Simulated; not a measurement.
# Sb4U2, PBE +U: a self-consistent calculation at fixed positions

Program: an electronic-structure code (development build), plane waves with its own PAW datasets. The cell matches entry 9008363 of the Crystallography Open Database, at 1.024 times its volume per atom.

## Input

Lengths are in Å, energies in eV and positions fractional. Keys for the starting density, mixing and convergence are left out.

```yaml
crystal:
  lattice:
    - [4.3052379, 0.0, 0.0]
    - [0.0, 4.3052379, 0.0]
    - [0.0, 0.0, 8.80900854]
  atoms:
    - { symbol: Sb, position: [0.0, 0.0, 0.0], spin: 0.0 }
    - { symbol: Sb, position: [0.5, 0.5, 0.0], spin: 0.0 }
    - { symbol: Sb, position: [0.5, 0.0, 0.635], spin: 0.0 }
    - { symbol: Sb, position: [0.0, 0.5, 0.365], spin: 0.0 }
    - { symbol: U, position: [0.5, 0.0, 0.28], spin: 2.0 }
    - { symbol: U, position: [0.0, 0.5, 0.72], spin: -2.0 }
kpoints:
  mp_grid: { grid: [4, 4, 2], shift: [0.0, 0.0, 0.0] }
magnetization:
  spin_polarized: true
scf:
  occupations: { method: fermi_dirac, width: 0.0138 }
hamiltonian:
  pseudopotentials: { kind: paw }
  xc: pbe
  hubbard:
    projectors: all-electron-ortho-atomic
    sites: [{ species: U, l: f, u_eff: 4.94 }]
basis:
  ecutwfc: 420
```

## Result

- Free energy: -54117.2093 eV per cell, -9019.5349 eV per atom (its zero depends on the PAW datasets)
- Energy extrapolated to zero smearing: -54117.2082 eV per cell
- Valence electrons: 88
- k-points at the start of the run: 20 (the crystal's symmetry wasn't imposed)
- Spin: collinear
- Total spin moment of the cell: about 0.0 μB

Electrons near each atom are the smooth valence density's integral over a sphere (radii in Å: Sb 1.40, U 1.40). The spheres may overlap, only waves up to 11 Å⁻¹ are summed, and the values aren't ionic charges. The spin moments are the program's own, from other spheres that don't overlap.

| Atom | Electrons | Spin moment, μB |
|---|---|---|
| Sb 1 | 13.17 | 0.01 |
| Sb 2 | 13.17 | 0.00 |
| Sb 3 | 13.24 | 0.12 |
| Sb 4 | 13.24 | -0.12 |
| U 5 | 10.97 | 2.69 |
| U 6 | 10.97 | -2.69 |

Long-wave Fourier components of the smooth valence density, as the integral over the cell of the density times exp(-iG·r), in electrons:

| h k l | d, Å | Re | Im |
|---|---|---|---|
| 0 0 1 | 8.809 | 4.72 | 0.00 |
| 0 0 2 | 4.404 | 3.52 | 0.00 |
| 0 1 0 | 4.305 | 0.03 | 0.00 |
| 1 0 0 | 4.305 | 0.03 | 0.00 |
| 0 1 1 | 3.868 | -0.01 | 0.81 |
| 0 1 -1 | 3.868 | -0.01 | -0.81 |
| 1 0 1 | 3.868 | -0.02 | -0.81 |
| 1 0 -1 | 3.868 | -0.02 | 0.81 |
| 0 1 2 | 3.079 | 0.00 | -13.8 |
| 0 1 -2 | 3.079 | 0.00 | 13.8 |
| 1 0 2 | 3.079 | 0.00 | 13.8 |
| 1 0 -2 | 3.079 | 0.00 | -13.8 |
| 1 1 0 | 3.044 | -11.3 | 0.00 |
| 1 -1 0 | 3.044 | -11.3 | 0.00 |

This state isn't known to be the ground state. An open f shell has many self-consistent states, and a run often ends in a higher one.
